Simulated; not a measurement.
# Hg4Cs2, PBE: a self-consistent calculation at fixed positions

Program: an electronic-structure code (development build), plane waves with its own PAW datasets. The cell is a known structure type with other elements put in, at an estimated volume. It was generated, and needn't be a real material.

## Input

Lengths are in Å, energies in eV and positions fractional. Keys for the starting density, mixing and convergence are left out.

```yaml
crystal:
  lattice:
    - [2.579803, 4.468347, 0.0]
    - [-2.579803, 4.468347, 0.0]
    - [0.0, 0.0, 8.017728]
  atoms:
    - { symbol: Hg, position: [0.3333, 0.3334, 0.04] }
    - { symbol: Hg, position: [0.6666, 0.6667, 0.54] }
    - { symbol: Hg, position: [0.3333, 0.3334, 0.46] }
    - { symbol: Hg, position: [0.6667, 0.6667, 0.96] }
    - { symbol: Cs, position: [0.0, 0.0, 0.25] }
    - { symbol: Cs, position: [0.0, 0.0, 0.75] }
kpoints:
  mp_grid: { grid: [4, 4, 3], shift: [0.0, 0.0, 0.0] }
magnetization:
  spin_polarized: false
scf:
  occupations: { method: fermi_dirac, width: 0.0245 }
  lower_state_search: "off"
hamiltonian:
  pseudopotentials: { kind: paw }
  xc: pbe
basis:
  ecutwfc: 420
```

## Result

- Free energy: -66595.5808 eV per cell, -11099.2635 eV per atom (its zero depends on the PAW datasets)
- Energy extrapolated to zero smearing: -66595.5733 eV per cell
- Valence electrons: 98
- k-points at the start of the run: 17
- Spin: not polarised

Electrons near each atom are the smooth valence density's integral over a sphere (radii in Å: Hg 1.40, Cs 1.40). The spheres may overlap, only waves up to 11 Å⁻¹ are summed, and the values aren't ionic charges.

| Atom | Electrons |
|---|---|
| Hg 1 | 18.59 |
| Hg 2 | 18.59 |
| Hg 3 | 18.59 |
| Hg 4 | 18.59 |
| Cs 5 | 6.73 |
| Cs 6 | 6.73 |

Long-wave Fourier components of the smooth valence density, as its integral over the cell times exp(-iG·r), in electrons:

| h k l | d, Å | Re | Im |
|---|---|---|---|
| 0 1 0 | 4.468 | -21.5 | 0.01 |
| 1 0 0 | 4.468 | -21.5 | -0.01 |
| 1 1 0 | 4.468 | -21.5 | 0.01 |
| 0 0 2 | 4.009 | 43.8 | 0.00 |
| 0 1 1 | 3.903 | -12.9 | 0.00 |
| 0 1 -1 | 3.903 | 12.9 | 0.00 |
| 1 0 1 | 3.903 | -12.9 | 0.00 |
| 1 0 -1 | 3.903 | 12.9 | 0.01 |
| 1 1 1 | 3.903 | 12.9 | 0.00 |
| 1 1 -1 | 3.903 | -12.9 | 0.01 |
| 0 1 2 | 2.984 | -27.7 | 0.01 |
| 0 1 -2 | 2.984 | -27.7 | 0.01 |
| 1 0 2 | 2.984 | -27.7 | 0.00 |
| 1 0 -2 | 2.984 | -27.7 | -0.01 |

This state isn't known to be the ground state.
